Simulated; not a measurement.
# Ti2Ge2Dy2, PBE0: a self-consistent calculation at fixed positions

Program: an electronic-structure code (development build), plane waves with its own PAW datasets. The cell matches entry 1526898 of the Crystallography Open Database, at 0.986 times its volume per atom.

## Input

Lengths are in Å, energies in eV and positions fractional. Keys for the starting density, mixing and convergence are left out.

```yaml
crystal:
  lattice:
    - [4.015333, 0.0, 0.0]
    - [0.0, 4.015333, 0.0]
    - [0.0, 0.0, 7.570803]
  atoms:
    - { symbol: Ti, position: [0.75, 0.25, 0.0] }
    - { symbol: Ti, position: [0.25, 0.75, 0.0] }
    - { symbol: Ge, position: [0.25, 0.25, 0.259] }
    - { symbol: Ge, position: [0.75, 0.75, 0.741] }
    - { symbol: Dy, position: [0.25, 0.25, 0.656] }
    - { symbol: Dy, position: [0.75, 0.75, 0.344] }
kpoints:
  mp_grid: { grid: [3, 3, 1], shift: [0, 0, 0] }
magnetization:
  spin_polarized: false
scf:
  occupations: { method: fermi_dirac, width: 0.0426 }
hamiltonian:
  pseudopotentials: { kind: paw }
  xc: pbe0
basis:
  ecutwfc: 420
```

## Result

The hybrid ran on the mesh above. Its free energy and density were then corrected to a 5×5×3 mesh, by adding the change that a PBE run showed between the two meshes.

- Free energy: -34790.0437 eV per cell, -5798.3406 eV per atom (its zero depends on the PAW datasets)
- Valence electrons: 92
- Spin: not polarised

Electrons near each atom are the smooth valence density's integral over a sphere (radii in Å: Ti 1.40, Ge 1.40, Dy 1.40). The spheres may overlap, only waves up to 11 Å⁻¹ are summed, and the values aren't ionic charges.

| Atom | Electrons |
|---|---|
| Ti 1 | 10.80 |
| Ti 2 | 10.80 |
| Ge 3 | 13.17 |
| Ge 4 | 13.17 |
| Dy 5 | 17.93 |
| Dy 6 | 17.93 |

Long-wave Fourier components of the smooth valence density, as its integral over the cell times exp(-iG·r), in electrons:

| h k l | d, Å | Re | Im |
|---|---|---|---|
| 0 0 1 | 7.571 | 0.09 | 0.00 |
| 0 0 2 | 3.785 | -16.0 | 0.00 |
| 0 1 1 | 3.547 | 2.23 | 0.00 |
| 0 1 -1 | 3.547 | -2.23 | 0.00 |
| 1 0 1 | 3.547 | 2.24 | 0.00 |
| 1 0 -1 | 3.547 | -2.24 | 0.00 |
| 1 1 0 | 2.839 | -29.5 | -0.04 |
| 1 -1 0 | 2.839 | 29.5 | 0.04 |
| 0 1 2 | 2.754 | -19.8 | 0.00 |
| 0 1 -2 | 2.754 | 19.8 | 0.00 |
| 1 0 2 | 2.754 | -19.8 | 0.04 |
| 1 0 -2 | 2.754 | 19.8 | -0.04 |
| 1 1 1 | 2.659 | 26.9 | 0.00 |
| 1 1 -1 | 2.659 | 26.9 | 0.00 |

A later search on this cell and these settings reached a lower state, so the state above isn't the ground state.
